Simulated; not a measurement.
# Ir4As4S4, revPBE: a self-consistent calculation at fixed positions

Program: an electronic-structure code (development build), plane waves with its own PAW datasets. The cell is a known structure type with other elements put in, then strained and with its atoms displaced. It was generated, and needn't be a real material.

## Input

Lengths are in Å, energies in eV and positions fractional. Keys for the starting density, mixing and convergence are left out.

```yaml
crystal:
  lattice:
    - [5.628084, -0.055905, 0.098351]
    - [-0.055905, 5.914186, -0.042879]
    - [0.098351, -0.042879, 5.750132]
  atoms:
    - { symbol: Ir, position: [0.988172, 0.255134, 0.003405] }
    - { symbol: Ir, position: [0.025248, 0.746407, 0.514083] }
    - { symbol: Ir, position: [0.502174, 0.255241, 0.493932] }
    - { symbol: Ir, position: [0.503494, 0.736905, 0.00567] }
    - { symbol: As, position: [0.382928, 0.625775, 0.369324] }
    - { symbol: As, position: [0.607403, 0.375622, 0.880534] }
    - { symbol: As, position: [0.123712, 0.635872, 0.87593] }
    - { symbol: As, position: [0.891866, 0.362388, 0.382918] }
    - { symbol: S, position: [0.620456, 0.86621, 0.61723] }
    - { symbol: S, position: [0.378312, 0.123775, 0.121151] }
    - { symbol: S, position: [0.884483, 0.874184, 0.133068] }
    - { symbol: S, position: [0.136293, 0.127098, 0.620314] }
kpoints:
  mp_grid: { grid: [3, 3, 3], shift: [0.0, 0.0, 0.5] }
magnetization:
  spin_polarized: false
scf:
  occupations: { method: fermi_dirac }
  lower_state_search: "off"
hamiltonian:
  pseudopotentials: { kind: paw }
  xc: revpbe
basis:
  ecutwfc: 420
```

## Result

- Free energy: -70843.6471 eV per cell, -5903.6373 eV per atom (its zero depends on the PAW datasets)
- Energy extrapolated to zero smearing: -70843.6461 eV per cell
- Valence electrons: 152
- k-points at the start of the run: 14
- Spin: not polarised

Electrons near each atom are the smooth valence density's integral over a sphere (radii in Å: Ir 1.40, As 1.40, S 1.32). The spheres may overlap, only waves up to 11 Å⁻¹ are summed, and the values aren't ionic charges.

| Atom | Electrons |
|---|---|
| Ir 1 | 16.31 |
| Ir 2 | 16.43 |
| Ir 3 | 16.41 |
| Ir 4 | 16.47 |
| As 5 | 14.71 |
| As 6 | 14.55 |
| As 7 | 14.59 |
| As 8 | 14.55 |
| S 9 | 5.48 |
| S 10 | 5.53 |
| S 11 | 5.51 |
| S 12 | 5.63 |

Long-wave Fourier components of the smooth valence density, as its integral over the cell times exp(-iG·r), in electrons:

| h k l | d, Å | Re | Im |
|---|---|---|---|
| 0 1 0 | 5.913 | -25.3 | 0.11 |
| 0 0 1 | 5.747 | -0.04 | -0.68 |
| 1 0 0 | 5.625 | -0.83 | -2.68 |
| 0 1 -1 | 4.151 | 0.67 | 1.17 |
| 1 -1 0 | 4.115 | -16.1 | 0.96 |
| 0 1 1 | 4.092 | -2.88 | 0.71 |
| 1 0 1 | 4.091 | -0.79 | 3.65 |
| 1 1 0 | 4.037 | 19.8 | 0.22 |
| 1 0 -1 | 3.953 | -1.69 | 1.09 |
| 1 -1 1 | 3.402 | 16.3 | 22.1 |
| 1 1 1 | 3.327 | -11.9 | -22.5 |
| 1 -1 -1 | 3.292 | -11.7 | 21.9 |
| 1 1 -1 | 3.281 | 13.1 | -22.0 |
| 0 2 0 | 2.956 | -42.4 | -0.82 |

This state isn't known to be the ground state.
